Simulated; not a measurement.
# Co2B6V2, PBEsol: a self-consistent calculation at fixed positions

Program: an electronic-structure code (development build), plane waves with its own PAW datasets. The cell is strained, with displaced atoms. It was generated, and needn't be a real material.

## Input

Lengths are in Å, energies in eV and positions fractional. Keys for the starting density, mixing and convergence are left out.

```yaml
crystal:
  lattice:
    - [3.016953, 0.002796, 0.003432]
    - [1.500406, -8.751144, -0.005553]
    - [-0.003365, -0.002468, -2.96496]
  atoms:
    - { symbol: Co, position: [0.23075, 0.571688, 0.791403] }
    - { symbol: Co, position: [0.778463, 0.425786, 0.187219] }
    - { symbol: B, position: [0.670689, 0.69842, 0.735888] }
    - { symbol: B, position: [0.323299, 0.319292, 0.220229] }
    - { symbol: V, position: [0.951468, 0.123055, 0.788284] }
    - { symbol: V, position: [0.049297, 0.867901, 0.146271] }
    - { symbol: B, position: [0.287397, 0.357587, 0.762688] }
    - { symbol: B, position: [0.645438, 0.644362, 0.282756] }
    - { symbol: B, position: [0.539128, 0.949692, 0.771948] }
    - { symbol: B, position: [0.438632, 0.064211, 0.261342] }
kpoints:
  mp_grid: { grid: [6, 2, 6], shift: [0.5, 0.0, 0.0] }
magnetization:
  spin_polarized: false
scf:
  occupations: { method: fermi_dirac }
  lower_state_search: "off"
hamiltonian:
  pseudopotentials: { kind: paw }
  xc: pbesol
basis:
  ecutwfc: 420
```

## Result

- Free energy: -16872.0266 eV per cell, -1687.2027 eV per atom (its zero depends on the PAW datasets)
- Energy extrapolated to zero smearing: -16871.9557 eV per cell
- Valence electrons: 78
- k-points at the start of the run: 36
- Spin: not polarised

Electrons near each atom are the smooth valence density's integral over a sphere (radii in Å: Co 1.39, B 1.15, V 1.40). The spheres may overlap, only waves up to 11 Å⁻¹ are summed, and the values aren't ionic charges.

| Atom | Electrons |
|---|---|
| Co 1 | 18.11 |
| Co 2 | 18.32 |
| B 3 | 3.89 |
| B 4 | 4.24 |
| V 5 | 12.98 |
| V 6 | 12.92 |
| B 7 | 3.99 |
| B 8 | 3.78 |
| B 9 | 3.58 |
| B 10 | 3.40 |

Long-wave Fourier components of the smooth valence density, as its integral over the cell times exp(-iG·r), in electrons:

| h k l | d, Å | Re | Im |
|---|---|---|---|
| 0 1 0 | 8.752 | -12.6 | 0.16 |
| 0 2 0 | 4.376 | 16.4 | 0.33 |
| 1 0 0 | 2.974 | 14.5 | -0.64 |
| 1 1 0 | 2.972 | 16.4 | -0.05 |
| 0 0 1 | 2.965 | 15.3 | 2.08 |
| 0 3 0 | 2.917 | -10.5 | -1.82 |
| 0 1 1 | 2.810 | -3.67 | 1.77 |
| 0 1 -1 | 2.807 | -0.77 | 0.05 |
| 1 -1 0 | 2.682 | -3.76 | 0.78 |
| 1 2 0 | 2.678 | -9.90 | 0.74 |
| 0 2 1 | 2.457 | 31.6 | 5.78 |
| 0 2 -1 | 2.453 | -23.3 | 3.28 |
| 1 -2 0 | 2.288 | 11.7 | -1.07 |
| 1 3 0 | 2.283 | 10.9 | -0.87 |

This state isn't known to be the ground state.
